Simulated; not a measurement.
# Ni2OP2, a composed functional: a self-consistent calculation at fixed positions

Program: an electronic-structure code (development build), plane waves with its own PAW datasets. The cell is a known structure type with other elements put in, then strained and with its atoms displaced. It was generated, and needn't be a real material.

## Input

Lengths are in Å, energies in eV and positions fractional. Keys for the starting density, mixing and convergence are left out.

```yaml
crystal:
  lattice:
    - [0.009576, 3.574639, -0.03343]
    - [3.429562, 0.009576, 0.05171]
    - [1.657534, 1.832212, -4.203156]
  atoms:
    - { symbol: Ni, position: [0.731261, 0.232921, 0.502855] }
    - { symbol: Ni, position: [0.230641, 0.755061, 0.481522] }
    - { symbol: O, position: [0.021237, 0.983446, 0.013311] }
    - { symbol: P, position: [0.387521, 0.386052, 0.232624] }
    - { symbol: P, position: [0.625862, 0.654186, 0.751] }
kpoints:
  mp_grid: { grid: [6, 6, 4], shift: [0.5, 0.0, 0.0] }
magnetization:
  spin_polarized: false
scf:
  occupations: { method: fermi_dirac }
  lower_state_search: "off"
hamiltonian:
  pseudopotentials: { kind: paw }
  xc: { exchange: r2scan, correlation: pbe }
basis:
  ecutwfc: 500
```

## Result

- Free energy: -13771.6480 eV per cell, -2754.3296 eV per atom (its zero depends on the PAW datasets)
- Energy extrapolated to zero smearing: -13771.5976 eV per cell
- Valence electrons: 52
- k-points at the start of the run: 72
- Spin: not polarised

Electrons near each atom are the smooth valence density's integral over a sphere (radii in Å: Ni 1.38, O 0.95, P 1.39). The spheres may overlap, only waves up to 11 Å⁻¹ are summed, and the values aren't ionic charges.

| Atom | Electrons |
|---|---|
| Ni 1 | 19.02 |
| Ni 2 | 19.02 |
| O 3 | 5.45 |
| P 4 | 5.99 |
| P 5 | 6.15 |

Long-wave Fourier components of the smooth valence density, as its integral over the cell times exp(-iG·r), in electrons:

| h k l | d, Å | Re | Im |
|---|---|---|---|
| 0 0 1 | 4.210 | -25.3 | -1.90 |
| 1 0 1 | 3.313 | -0.40 | -1.35 |
| 1 0 0 | 3.268 | 1.69 | -0.46 |
| 0 1 0 | 3.209 | 3.96 | 0.88 |
| 0 1 1 | 3.143 | 1.55 | 0.31 |
| 1 1 1 | 2.482 | -18.1 | -5.77 |
| 1 -1 0 | 2.467 | -18.5 | -2.70 |
| 1 0 2 | 2.228 | 7.31 | -0.31 |
| 0 1 -1 | 2.204 | 1.13 | 0.47 |
| 1 0 -1 | 2.187 | 5.73 | -0.17 |
| 1 -1 1 | 2.161 | 25.0 | 1.81 |
| 1 1 0 | 2.146 | 25.1 | 3.43 |
| 0 1 2 | 2.141 | 2.57 | -0.44 |
| 1 1 2 | 2.130 | 24.6 | 4.95 |

This state isn't known to be the ground state.
